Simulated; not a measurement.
# O2Cl3Li7, r2SCAN: a self-consistent calculation at fixed positions

Program: an electronic-structure code (development build), plane waves with its own PAW datasets. The cell is a known structure type with other elements put in, then strained and with its atoms displaced. It was generated, and needn't be a real material.

## Input

Lengths are in Å, energies in eV and positions fractional. Keys for the starting density, mixing and convergence are left out.

```yaml
crystal:
  lattice:
    - [-0.051907, 3.907576, 0.008792]
    - [3.964349, -0.051907, -0.005982]
    - [1.97224, 1.90429, -10.573129]
  atoms:
    - { symbol: O, position: [0.102718, 0.063896, 0.82396] }
    - { symbol: O, position: [0.942092, 0.914102, 0.16957] }
    - { symbol: Cl, position: [0.31911, 0.307372, 0.378233] }
    - { symbol: Cl, position: [0.651003, 0.72252, 0.61331] }
    - { symbol: Li, position: [0.618282, 0.077777, 0.818046] }
    - { symbol: Li, position: [0.112891, 0.59685, 0.801167] }
    - { symbol: Li, position: [0.38814, 0.010852, 0.173139] }
    - { symbol: Li, position: [0.877579, 0.423504, 0.172444] }
    - { symbol: Li, position: [0.012974, 0.976087, 0.987706] }
    - { symbol: Cl, position: [0.521779, 0.565629, 0.995384] }
    - { symbol: Li, position: [0.172737, 0.181902, 0.631737] }
    - { symbol: Li, position: [0.787198, 0.826067, 0.373055] }
kpoints:
  mp_grid: { grid: [5, 5, 2], shift: [0.5, 0.0, 0.0] }
magnetization:
  spin_polarized: false
scf:
  occupations: { method: fermi_dirac, width: 0.0763 }
  lower_state_search: "off"
hamiltonian:
  pseudopotentials: { kind: paw }
  xc: r2scan
basis:
  ecutwfc: 500
```

## Result

- Free energy: -5841.6591 eV per cell, -486.8049 eV per atom (its zero depends on the PAW datasets)
- Energy extrapolated to zero smearing: -5841.6591 eV per cell
- Valence electrons: 54
- k-points at the start of the run: 26
- Spin: not polarised

Electrons near each atom are the smooth valence density's integral over a sphere (radii in Å: O 0.95, Cl 1.28, Li 1.40). The spheres may overlap, only waves up to 11 Å⁻¹ are summed, and the values aren't ionic charges.

| Atom | Electrons |
|---|---|
| O 1 | 5.75 |
| O 2 | 5.70 |
| Cl 3 | 6.24 |
| Cl 4 | 6.25 |
| Li 5 | 3.23 |
| Li 6 | 3.11 |
| Li 7 | 3.34 |
| Li 8 | 3.09 |
| Li 9 | 3.86 |
| Cl 10 | 6.29 |
| Li 11 | 2.70 |
| Li 12 | 2.59 |

Long-wave Fourier components of the smooth valence density, as its integral over the cell times exp(-iG·r), in electrons:

| h k l | d, Å | Re | Im |
|---|---|---|---|
| 0 0 1 | 10.574 | 6.04 | 0.52 |
| 0 0 2 | 5.287 | -3.84 | -0.19 |
| 0 1 1 | 3.898 | 2.69 | 2.59 |
| 0 1 0 | 3.893 | 7.08 | 2.18 |
| 1 0 0 | 3.845 | 3.43 | -0.97 |
| 1 0 1 | 3.838 | 6.15 | -0.22 |
| 0 0 3 | 3.525 | -3.35 | -0.78 |
| 0 1 2 | 3.459 | 0.09 | 2.24 |
| 0 1 -1 | 3.450 | 3.12 | 0.78 |
| 1 0 -1 | 3.423 | 1.82 | 0.50 |
| 1 0 2 | 3.411 | -0.50 | 1.20 |
| 0 1 3 | 2.896 | -13.1 | 1.87 |
| 0 1 -2 | 2.888 | -11.8 | 2.38 |
| 1 0 -2 | 2.876 | -12.4 | 2.20 |

This state isn't known to be the ground state.
